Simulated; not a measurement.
# Sc4O6C2, r2SCAN: a self-consistent calculation at fixed positions

Program: an electronic-structure code (development build), plane waves with its own PAW datasets. The cell is a known structure type with other elements put in, at an estimated volume. It was generated, and needn't be a real material.

## Input

Lengths are in Å, energies in eV and positions fractional. Keys for the starting density, mixing and convergence are left out.

```yaml
crystal:
  lattice:
    - [4.630032, 2.759256, 0.0]
    - [4.630032, -2.759256, 0.0]
    - [2.84231, 0.0, -6.236869]
  atoms:
    - { symbol: Sc, position: [0.653, 0.753, 0.16] }
    - { symbol: Sc, position: [0.247, 0.347, 0.34] }
    - { symbol: Sc, position: [0.347, 0.247, 0.84] }
    - { symbol: Sc, position: [0.753, 0.653, 0.66] }
    - { symbol: O, position: [0.078, 0.212, 0.68] }
    - { symbol: O, position: [0.788, 0.922, 0.82] }
    - { symbol: O, position: [0.922, 0.788, 0.32] }
    - { symbol: O, position: [0.212, 0.078, 0.18] }
    - { symbol: C, position: [0.057, 0.943, 0.75] }
    - { symbol: C, position: [0.943, 0.057, 0.25] }
    - { symbol: O, position: [0.313, 0.687, 0.75] }
    - { symbol: O, position: [0.687, 0.313, 0.25] }
kpoints:
  mp_grid: { grid: [4, 4, 3], shift: [0.0, 0.0, 0.0] }
magnetization:
  spin_polarized: false
scf:
  occupations: { method: fermi_dirac, width: 0.0299 }
  lower_state_search: "off"
hamiltonian:
  pseudopotentials: { kind: paw }
  xc: r2scan
basis:
  ecutwfc: 500
```

## Result

- Free energy: -12476.1418 eV per cell, -1039.6785 eV per atom (its zero depends on the PAW datasets)
- Energy extrapolated to zero smearing: -12476.1222 eV per cell
- Valence electrons: 88
- k-points at the start of the run: 17
- Spin: not polarised

Electrons near each atom are the smooth valence density's integral over a sphere (radii in Å: Sc 1.40, O 0.95, C 1.06). The spheres may overlap, only waves up to 11 Å⁻¹ are summed, and the values aren't ionic charges.

| Atom | Electrons |
|---|---|
| Sc 1 | 9.77 |
| Sc 2 | 9.77 |
| Sc 3 | 9.77 |
| Sc 4 | 9.77 |
| O 5 | 5.90 |
| O 6 | 5.90 |
| O 7 | 5.90 |
| O 8 | 5.90 |
| C 9 | 4.87 |
| C 10 | 4.87 |
| O 11 | 5.83 |
| O 12 | 5.83 |

Long-wave Fourier components of the smooth valence density, as its integral over the cell times exp(-iG·r), in electrons:

| h k l | d, Å | Re | Im |
|---|---|---|---|
| 0 1 0 | 4.617 | 3.99 | 0.00 |
| 1 0 0 | 4.617 | 3.99 | 0.00 |
| 1 1 0 | 4.213 | -15.5 | 0.00 |
| 0 1 1 | 4.194 | 3.44 | 0.00 |
| 1 0 1 | 4.194 | -3.44 | 0.00 |
| 0 1 -1 | 3.363 | 11.0 | 0.00 |
| 1 0 -1 | 3.363 | -11.0 | 0.00 |
| 1 1 2 | 3.227 | -28.5 | 0.00 |
| 0 0 2 | 3.118 | -35.9 | 0.00 |
| 0 1 2 | 2.909 | 7.04 | 0.00 |
| 1 0 2 | 2.909 | 7.04 | 0.00 |
| 1 -1 0 | 2.759 | 27.2 | 0.00 |
| 1 2 1 | 2.692 | -20.7 | 0.00 |
| 2 1 1 | 2.692 | 20.7 | 0.00 |

This state isn't known to be the ground state.
